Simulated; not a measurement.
# P, a composed functional: a self-consistent calculation at fixed positions

Program: an electronic-structure code (development build), plane waves with its own PAW datasets. The system is an isolated atom, molecule or cluster in a periodic box.

## Input

Lengths are in Å, energies in eV and positions fractional. Keys for the starting density, mixing and convergence are left out.

```yaml
crystal:
  lattice:
    - [7.805771, 0.0, 0.0]
    - [0.0, 7.805771, 0.0]
    - [0.0, 0.0, 7.805771]
  atoms:
    - { symbol: P, position: [0.5, 0.5, 0.5], spin: 3.0 }
kpoints:
  mp_grid: { grid: [1, 1, 1], shift: [0, 0, 0] }
magnetization:
  spin_polarized: true
scf:
  occupations: { method: gaussian, width: 0.0138 }
hamiltonian:
  pseudopotentials: { kind: paw }
  xc:
    exchange: pbe
    correlation: pbe
    exx: { coeff: 0.446, omega: 0.322 }
basis:
  ecutwfc: 420
```

## Result

- Free energy: -753.1790 eV per cell, -753.1790 eV per atom (its zero depends on the PAW datasets)
- Valence electrons: 5
- k-points at the start of the run: 1
- Spin: collinear
- Total spin moment of the cell: about 3.0 μB

Electrons near each atom are the smooth valence density's integral over a sphere (radii in Å: P 1.39). The spheres may overlap, only waves up to 11 Å⁻¹ are summed, and the values aren't ionic charges. The spin moments are the program's own, from other spheres that don't overlap.

| Atom | Electrons | Spin moment, μB |
|---|---|---|
| P 1 | 3.74 | 3.00 |

Long-wave Fourier components of the smooth valence density, as its integral over the cell times exp(-iG·r), in electrons:

| h k l | d, Å | Re | Im |
|---|---|---|---|
| 0 0 1 | 7.806 | -4.24 | 0.00 |
| 0 1 0 | 7.806 | -4.24 | 0.00 |
| 1 0 0 | 7.806 | -4.24 | 0.00 |
| 0 1 1 | 5.519 | 3.60 | 0.00 |
| 0 1 -1 | 5.519 | 3.60 | 0.00 |
| 1 0 1 | 5.519 | 3.60 | 0.00 |
| 1 0 -1 | 5.519 | 3.60 | 0.00 |
| 1 1 0 | 5.519 | 3.60 | 0.00 |
| 1 -1 0 | 5.519 | 3.60 | 0.00 |
| 1 1 1 | 4.507 | -3.07 | 0.00 |
| 1 1 -1 | 4.507 | -3.07 | 0.00 |
| 1 -1 1 | 4.507 | -3.07 | 0.00 |
| 1 -1 -1 | 4.507 | -3.07 | 0.00 |
| 0 0 2 | 3.903 | 2.61 | 0.00 |

This state isn't known to be the ground state.
